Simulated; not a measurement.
# Re2B4, PBE: a self-consistent calculation at fixed positions

Program: an electronic-structure code (development build), plane waves with its own PAW datasets. The cell matches entry 2310090 of the Crystallography Open Database, at 0.989 times its volume per atom.

## Input

Lengths are in Å, energies in eV and positions fractional. Keys for the starting density, mixing and convergence are left out.

```yaml
crystal:
  lattice:
    - [1.444659, 2.50222, 0.0]
    - [-1.444659, 2.50222, 0.0]
    - [0.0, 0.0, 7.450457]
  atoms:
    - { symbol: Re, position: [0.3333, 0.3334, 0.25] }
    - { symbol: Re, position: [0.6666, 0.6667, 0.75] }
    - { symbol: B, position: [0.3333, 0.3334, 0.548] }
    - { symbol: B, position: [0.6666, 0.6667, 0.048] }
    - { symbol: B, position: [0.3333, 0.3334, 0.952] }
    - { symbol: B, position: [0.6667, 0.6667, 0.452] }
kpoints:
  mp_grid: { grid: [7, 7, 3], shift: [0.0, 0.0, 0.5] }
magnetization:
  spin_polarized: false
scf:
  occupations: { method: cold, width: 0.0546 }
  lower_state_search: "off"
hamiltonian:
  pseudopotentials: { kind: paw }
  xc: pbe
basis:
  ecutwfc: 420
```

## Result

- Free energy: -22362.3932 eV per cell, -3727.0655 eV per atom (its zero depends on the PAW datasets)
- Energy extrapolated to zero smearing: -22362.3929 eV per cell
- Valence electrons: 42
- k-points at the start of the run: 74
- Spin: not polarised

Electrons near each atom are the smooth valence density's integral over a sphere (radii in Å: Re 1.40, B 1.15). The spheres may overlap, only waves up to 11 Å⁻¹ are summed, and the values aren't ionic charges.

| Atom | Electrons |
|---|---|
| Re 1 | 14.24 |
| Re 2 | 14.24 |
| B 3 | 3.49 |
| B 4 | 3.49 |
| B 5 | 3.49 |
| B 6 | 3.49 |

Long-wave Fourier components of the smooth valence density, as its integral over the cell times exp(-iG·r), in electrons:

| h k l | d, Å | Re | Im |
|---|---|---|---|
| 0 0 2 | 3.725 | -13.9 | 0.00 |
| 0 1 0 | 2.502 | -8.61 | 0.00 |
| 1 0 0 | 2.502 | -8.61 | 0.00 |
| 1 1 0 | 2.502 | -8.60 | 0.00 |
| 0 1 1 | 2.372 | -9.59 | 0.00 |
| 0 1 -1 | 2.372 | 9.59 | 0.00 |
| 1 0 1 | 2.372 | -9.59 | 0.00 |
| 1 0 -1 | 2.372 | 9.59 | 0.00 |
| 1 1 1 | 2.372 | 9.59 | 0.00 |
| 1 1 -1 | 2.372 | -9.59 | 0.00 |
| 0 1 2 | 2.077 | 3.83 | 0.00 |
| 0 1 -2 | 2.077 | 3.83 | 0.00 |
| 1 0 2 | 2.077 | 3.83 | 0.00 |
| 1 0 -2 | 2.077 | 3.83 | 0.00 |

This state isn't known to be the ground state.
